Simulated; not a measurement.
# Dy2Cs2Se6Zn2, PBE: a self-consistent calculation at fixed positions

Program: an electronic-structure code (development build), plane waves with its own PAW datasets. The cell matches entry 4317672 of the Crystallography Open Database, at 0.980 times its volume per atom.

## Input

Lengths are in Å, energies in eV and positions fractional. Keys for the starting density, mixing and convergence are left out.

```yaml
crystal:
  lattice:
    - [4.100025, 0.0, 0.0]
    - [2.050013, -7.829696, 0.0]
    - [0.0, 0.0, -10.83554]
  atoms:
    - { symbol: Dy, position: [0.0, 0.0, 0.0] }
    - { symbol: Dy, position: [0.0, 0.0, 0.5] }
    - { symbol: Cs, position: [0.74096, 0.51808, 0.75] }
    - { symbol: Cs, position: [0.25904, 0.48192, 0.25] }
    - { symbol: Se, position: [0.38134, 0.23732, 0.94178] }
    - { symbol: Se, position: [0.61866, 0.76268, 0.44178] }
    - { symbol: Se, position: [0.61866, 0.76268, 0.05822] }
    - { symbol: Se, position: [0.38134, 0.23732, 0.55822] }
    - { symbol: Se, position: [0.05468, 0.89064, 0.75] }
    - { symbol: Se, position: [0.94532, 0.10936, 0.25] }
    - { symbol: Zn, position: [0.4601, 0.0798, 0.75] }
    - { symbol: Zn, position: [0.5399, 0.9202, 0.25] }
kpoints:
  mp_grid: { grid: [5, 3, 2], shift: [0.0, 0.0, 0.5] }
magnetization:
  spin_polarized: false
scf:
  occupations: { method: fermi_dirac }
  lower_state_search: "off"
hamiltonian:
  pseudopotentials: { kind: paw }
  xc: pbe
basis:
  ecutwfc: 420
```

## Result

- Free energy: -72013.6485 eV per cell, -6001.1374 eV per atom (its zero depends on the PAW datasets)
- Energy extrapolated to zero smearing: -72012.8667 eV per cell
- Valence electrons: 178
- k-points at the start of the run: 8
- Spin: not polarised

Electrons near each atom are the smooth valence density's integral over a sphere (radii in Å: Dy 1.40, Cs 1.40, Se 1.40, Zn 1.40). The spheres may overlap, only waves up to 11 Å⁻¹ are summed, and the values aren't ionic charges.

| Atom | Electrons |
|---|---|
| Dy 1 | 17.87 |
| Dy 2 | 17.87 |
| Cs 3 | 6.69 |
| Cs 4 | 6.69 |
| Se 5 | 15.10 |
| Se 6 | 15.10 |
| Se 7 | 15.10 |
| Se 8 | 15.10 |
| Se 9 | 15.12 |
| Se 10 | 15.12 |
| Zn 11 | 11.39 |
| Zn 12 | 11.39 |

Long-wave Fourier components of the smooth valence density, as its integral over the cell times exp(-iG·r), in electrons:

| h k l | d, Å | Re | Im |
|---|---|---|---|
| 0 1 0 | 7.830 | 69.6 | 0.00 |
| 0 1 1 | 6.346 | 11.3 | 0.00 |
| 0 1 -1 | 6.346 | -11.3 | 0.00 |
| 0 0 2 | 5.418 | 14.3 | 0.00 |
| 0 1 2 | 4.455 | 6.96 | 0.00 |
| 0 1 -2 | 4.455 | 6.96 | 0.00 |
| 1 0 0 | 3.966 | -2.69 | 0.00 |
| 1 1 0 | 3.966 | -2.69 | 0.00 |
| 0 2 0 | 3.915 | 3.60 | 0.00 |
| 1 0 1 | 3.725 | 16.4 | 0.00 |
| 1 0 -1 | 3.725 | -16.4 | 0.00 |
| 1 1 1 | 3.725 | -16.4 | 0.00 |
| 1 1 -1 | 3.725 | 16.4 | 0.00 |
| 0 2 1 | 3.682 | -3.81 | 0.00 |

This state isn't known to be the ground state.
